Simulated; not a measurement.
# Se2SbTl, a composed functional: a self-consistent calculation at fixed positions

Program: an electronic-structure code (development build), plane waves with its own PAW datasets. The cell is a known structure type with other elements put in, at an estimated volume. It was generated, and needn't be a real material.

## Input

Lengths are in Å, energies in eV and positions fractional. Keys for the starting density, mixing and convergence are left out.

```yaml
crystal:
  lattice:
    - [2.099462, 3.636373, 0.0]
    - [-2.099462, 3.636373, 0.0]
    - [0.0, -2.424245, 7.370815]
  atoms:
    - { symbol: Se, position: [0.243, 0.243, 0.729] }
    - { symbol: Se, position: [0.757, 0.757, 0.271] }
    - { symbol: Sb, position: [0.5, 0.5, 0.5] }
    - { symbol: Tl, position: [0.0, 0.0, 0.0] }
kpoints:
  mp_grid: { grid: [5, 5, 3], shift: [0.5, 0.5, 0.5] }
magnetization:
  spin_polarized: false
scf:
  occupations: { method: cold, width: 0.0659 }
  lower_state_search: "off"
hamiltonian:
  pseudopotentials: { kind: paw }
  xc:
    exchange: { pbe: { weight: 1.0, kappa: 0.901, mu: 0.2264 } }
    correlation: pbe
basis:
  ecutwfc: 420
```

## Result

- Free energy: -28900.4648 eV per cell, -7225.1162 eV per atom (its zero depends on the PAW datasets)
- Energy extrapolated to zero smearing: -28900.4648 eV per cell
- Valence electrons: 60
- k-points at the start of the run: 24
- Spin: not polarised

Electrons near each atom are the smooth valence density's integral over a sphere (radii in Å: Se 1.40, Sb 1.40, Tl 1.40). The spheres may overlap, only waves up to 11 Å⁻¹ are summed, and the values aren't ionic charges.

| Atom | Electrons |
|---|---|
| Se 1 | 14.92 |
| Se 2 | 14.92 |
| Sb 3 | 12.80 |
| Tl 4 | 11.21 |

Long-wave Fourier components of the smooth valence density, as the integral over the cell of the density times exp(-iG·r), in electrons:

| h k l | d, Å | Re | Im |
|---|---|---|---|
| 0 0 1 | 7.371 | -5.84 | 0.00 |
| 0 0 2 | 3.685 | -5.14 | 0.00 |
| 1 0 0 | 3.588 | -0.77 | 0.00 |
| 1 1 -1 | 3.588 | -0.77 | 0.00 |
| 0 1 0 | 3.588 | -0.77 | 0.00 |
| 1 0 -1 | 3.454 | -5.90 | 0.00 |
| 0 1 -1 | 3.454 | -5.90 | 0.00 |
| 1 1 0 | 3.454 | -5.91 | 0.00 |
| 1 0 1 | 3.038 | 37.5 | 0.00 |
| 0 1 1 | 3.038 | 37.5 | 0.00 |
| 1 1 -2 | 3.038 | 37.5 | 0.00 |
| 1 0 -2 | 2.809 | 2.65 | 0.00 |
| 1 1 1 | 2.809 | 2.66 | 0.00 |
| 0 1 -2 | 2.809 | 2.65 | 0.00 |

This state isn't known to be the ground state.
